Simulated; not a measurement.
# Ag2Se4In2, PBE: a self-consistent calculation at fixed positions

Program: an electronic-structure code (development build), plane waves with its own PAW datasets. The cell is a known structure type with other elements put in, then strained and with its atoms displaced. It was generated, and needn't be a real material.

## Input

Lengths are in Å, energies in eV and positions fractional. Keys for the starting density, mixing and convergence are left out.

```yaml
crystal:
  lattice:
    - [-0.003783, 6.319397, 0.00707]
    - [6.299645, -0.003783, 0.008254]
    - [3.140482, 3.151427, -5.684502]
  atoms:
    - { symbol: Ag, position: [0.000501, 0.993879, 0.024529] }
    - { symbol: Ag, position: [0.749069, 0.23279, 0.508171] }
    - { symbol: Se, position: [0.391022, 0.406984, 0.747241] }
    - { symbol: Se, position: [0.616438, 0.132956, 0.26496] }
    - { symbol: Se, position: [0.840284, 0.8511, 0.770622] }
    - { symbol: Se, position: [0.154681, 0.610314, 0.242117] }
    - { symbol: In, position: [0.515374, 0.523361, 0.954721] }
    - { symbol: In, position: [0.239535, 0.738108, 0.496351] }
kpoints:
  mp_grid: { grid: [3, 3, 3], shift: [0.5, 0.0, 0.0] }
magnetization:
  spin_polarized: false
scf:
  occupations: { method: gaussian, width: 0.0677 }
  lower_state_search: "off"
hamiltonian:
  pseudopotentials: { kind: paw }
  xc: pbe
basis:
  ecutwfc: 420
```

## Result

- Free energy: -48255.3145 eV per cell, -6031.9143 eV per atom (its zero depends on the PAW datasets)
- Energy extrapolated to zero smearing: -48255.3145 eV per cell
- Valence electrons: 128
- k-points at the start of the run: 14
- Spin: not polarised

Electrons near each atom are the smooth valence density's integral over a sphere (radii in Å: Ag 1.40, Se 1.40, In 1.40). The spheres may overlap, only waves up to 11 Å⁻¹ are summed, and the values aren't ionic charges.

| Atom | Electrons |
|---|---|
| Ag 1 | 17.92 |
| Ag 2 | 18.05 |
| Se 3 | 15.18 |
| Se 4 | 15.00 |
| Se 5 | 15.14 |
| Se 6 | 15.07 |
| In 7 | 11.72 |
| In 8 | 11.42 |

Long-wave Fourier components of the smooth valence density, as the integral over the cell of the density times exp(-iG·r), in electrons:

| h k l | d, Å | Re | Im |
|---|---|---|---|
| 0 0 1 | 5.692 | 0.37 | 0.96 |
| 1 0 0 | 5.530 | 0.71 | 7.77 |
| 1 0 1 | 5.520 | 1.71 | -11.3 |
| 0 1 0 | 5.518 | 2.33 | -1.59 |
| 0 1 1 | 5.506 | 1.02 | 3.61 |
| 1 -1 0 | 4.464 | 0.59 | 6.01 |
| 1 1 1 | 4.459 | 0.91 | -5.20 |
| 1 1 0 | 3.516 | 44.8 | 47.7 |
| 1 -1 1 | 3.513 | 45.9 | 45.4 |
| 1 -1 -1 | 3.512 | 46.4 | -48.0 |
| 1 1 2 | 3.504 | 39.7 | -46.5 |
| 1 0 -1 | 3.256 | 12.5 | 0.58 |
| 0 1 -1 | 3.254 | 8.01 | 15.2 |
| 1 0 2 | 3.250 | 7.62 | -2.89 |

This state isn't known to be the ground state.
